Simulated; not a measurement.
# Cu3SbSe4, PBE: a self-consistent calculation at fixed positions

Program: an electronic-structure code (development build), plane waves with its own PAW datasets. The cell is strained, with displaced atoms. It was generated, and needn't be a real material.

## Input

Lengths are in Å, energies in eV and positions fractional. Keys for the starting density, mixing and convergence are left out.

```yaml
crystal:
  lattice:
    - [0.035798, 5.644674, 0.032035]
    - [5.48264, 0.035798, -0.03307]
    - [2.792167, 2.808319, -5.687401]
  atoms:
    - { symbol: Cu, position: [0.493901, 0.496927, 0.998409], spin: 1, spin_axis: [-0.22612, -0.83925, 0.49449] }
    - { symbol: Sb, position: [0.02981, 0.001464, 0.986869] }
    - { symbol: Se, position: [0.567519, 0.646276, 0.2787] }
    - { symbol: Se, position: [0.437789, 0.849546, 0.734529] }
    - { symbol: Se, position: [0.106059, 0.101232, 0.299912] }
    - { symbol: Se, position: [0.890532, 0.341634, 0.749832] }
    - { symbol: Cu, position: [0.740448, 0.263484, 0.509503], spin: 1, spin_axis: [-0.94589, 0.29821, -0.12789] }
    - { symbol: Cu, position: [0.235168, 0.697656, 0.51697], spin: 1, spin_axis: [0.25294, 0.63387, 0.73091] }
kpoints:
  mp_grid: { grid: [4, 4, 3], shift: [0.0, 0.5, 0.5] }
magnetization:
  noncollinear: true
  spin_orbit: false
scf:
  occupations: { method: methfessel_paxton, width: 0.0912 }
hamiltonian:
  pseudopotentials: { kind: paw }
  xc: pbe
basis:
  ecutwfc: 420
```

## Result

- Free energy: -48235.9256 eV per cell, -6029.4907 eV per atom (its zero depends on the PAW datasets)
- Energy extrapolated to zero smearing: -48235.9256 eV per cell
- Valence electrons: 136
- k-points at the start of the run: 48
- Spin: spinor wavefunctions, with every site's spin moment under 0.01 μB

Electrons near each atom are the smooth valence density's integral over a sphere (radii in Å: Cu 1.40, Sb 1.40, Se 1.40). The spheres may overlap, only waves up to 11 Å⁻¹ are summed, and the values aren't ionic charges.

| Atom | Electrons |
|---|---|
| Cu 1 | 18.59 |
| Sb 2 | 13.18 |
| Se 3 | 15.33 |
| Se 4 | 15.21 |
| Se 5 | 15.09 |
| Se 6 | 15.37 |
| Cu 7 | 18.66 |
| Cu 8 | 19.07 |

Long-wave Fourier components of the smooth valence density, as its integral over the cell times exp(-iG·r), in electrons:

| h k l | d, Å | Re | Im |
|---|---|---|---|
| 0 0 1 | 5.686 | -13.2 | 4.87 |
| 1 0 0 | 5.079 | -8.64 | -2.18 |
| 1 0 1 | 5.033 | -10.8 | 0.03 |
| 0 1 1 | 4.961 | 1.71 | -1.64 |
| 0 1 0 | 4.915 | -8.87 | 1.09 |
| 1 1 1 | 3.958 | -5.00 | -4.10 |
| 1 -1 0 | 3.907 | -4.17 | 15.9 |
| 1 1 2 | 3.249 | 58.7 | 46.6 |
| 1 1 0 | 3.248 | 57.2 | -39.7 |
| 1 -1 -1 | 3.245 | 53.8 | 38.7 |
| 1 -1 1 | 3.196 | 44.4 | -46.5 |
| 1 0 -1 | 3.164 | -2.23 | -1.36 |
| 0 1 2 | 3.135 | -9.45 | 0.24 |
| 1 0 2 | 3.130 | -1.16 | 0.89 |

This state isn't known to be the ground state.
